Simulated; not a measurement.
# LuBi2O4BrF, r2SCAN: a self-consistent calculation at fixed positions

Program: an electronic-structure code (development build), plane waves with its own PAW datasets. The cell is a crystal's, with a point defect. It was generated, and needn't be a real material.

## Input

Lengths are in Å, energies in eV and positions fractional. Keys for the starting density, mixing and convergence are left out.

```yaml
crystal:
  lattice:
    - [3.864355, 0.049568, 0.030594]
    - [0.049568, 4.033024, -0.032893]
    - [0.072647, -0.078104, 9.375206]
  atoms:
    - { symbol: Lu, position: [0.028888, 0.981352, 0.019604] }
    - { symbol: Bi, position: [0.425343, 0.501389, 0.733635] }
    - { symbol: Bi, position: [0.456374, 0.489577, 0.242683] }
    - { symbol: O, position: [0.485383, 0.007817, 0.849605] }
    - { symbol: O, position: [0.042287, 0.419621, 0.851019] }
    - { symbol: O, position: [0.434978, 0.050076, 0.143306] }
    - { symbol: O, position: [0.94005, 0.492649, 0.149137] }
    - { symbol: Br, position: [0.937695, 0.003109, 0.497505] }
    - { symbol: F, position: [0.434737, 0.04985, 0.592074] }
kpoints:
  mp_grid: { grid: [5, 5, 2], shift: [0.5, 0.0, 0.0] }
magnetization:
  spin_polarized: true
scf:
  occupations: { method: fermi_dirac }
hamiltonian:
  pseudopotentials: { kind: paw }
  xc: r2scan
total_charge: -1
basis:
  ecutwfc: 500
```

## Result

- Free energy: -45431.9256 eV per cell, -5047.9917 eV per atom (its zero depends on the PAW datasets)
- Energy extrapolated to zero smearing: -45431.9068 eV per cell
- Valence electrons: 94
- k-points at the start of the run: 26
- Spin: collinear, with every site's spin moment under 0.01 μB

Electrons near each atom are the smooth valence density's integral over a sphere (radii in Å: Lu 1.40, Bi 1.40, O 0.95, Br 1.40, F 0.96). The spheres may overlap, only waves up to 11 Å⁻¹ are summed, and the values aren't ionic charges.

| Atom | Electrons |
|---|---|
| Lu 1 | 23.06 |
| Bi 2 | 13.09 |
| Bi 3 | 13.08 |
| O 4 | 5.71 |
| O 5 | 5.83 |
| O 6 | 5.90 |
| O 7 | 5.83 |
| Br 8 | 6.25 |
| F 9 | 6.84 |

Long-wave Fourier components of the smooth valence density, as its integral over the cell times exp(-iG·r), in electrons:

| h k l | d, Å | Re | Im |
|---|---|---|---|
| 0 0 1 | 9.373 | 24.6 | 0.91 |
| 0 0 2 | 4.687 | -0.22 | -13.9 |
| 0 1 0 | 4.032 | 10.2 | -4.81 |
| 1 0 0 | 3.863 | -0.91 | -13.3 |
| 0 1 -1 | 3.726 | 9.73 | -0.56 |
| 0 1 1 | 3.681 | 12.4 | 2.65 |
| 1 0 1 | 3.592 | 23.5 | -8.72 |
| 1 0 -1 | 3.552 | 15.9 | 1.24 |
| 0 0 3 | 3.124 | -1.76 | -1.34 |
| 0 1 -2 | 3.082 | 38.4 | 8.57 |
| 0 1 2 | 3.031 | 37.1 | -3.15 |
| 1 0 2 | 3.005 | 29.1 | 5.85 |
| 1 0 -2 | 2.958 | 33.2 | 0.46 |
| 1 1 0 | 2.825 | 10.2 | 1.48 |

This state isn't known to be the ground state.
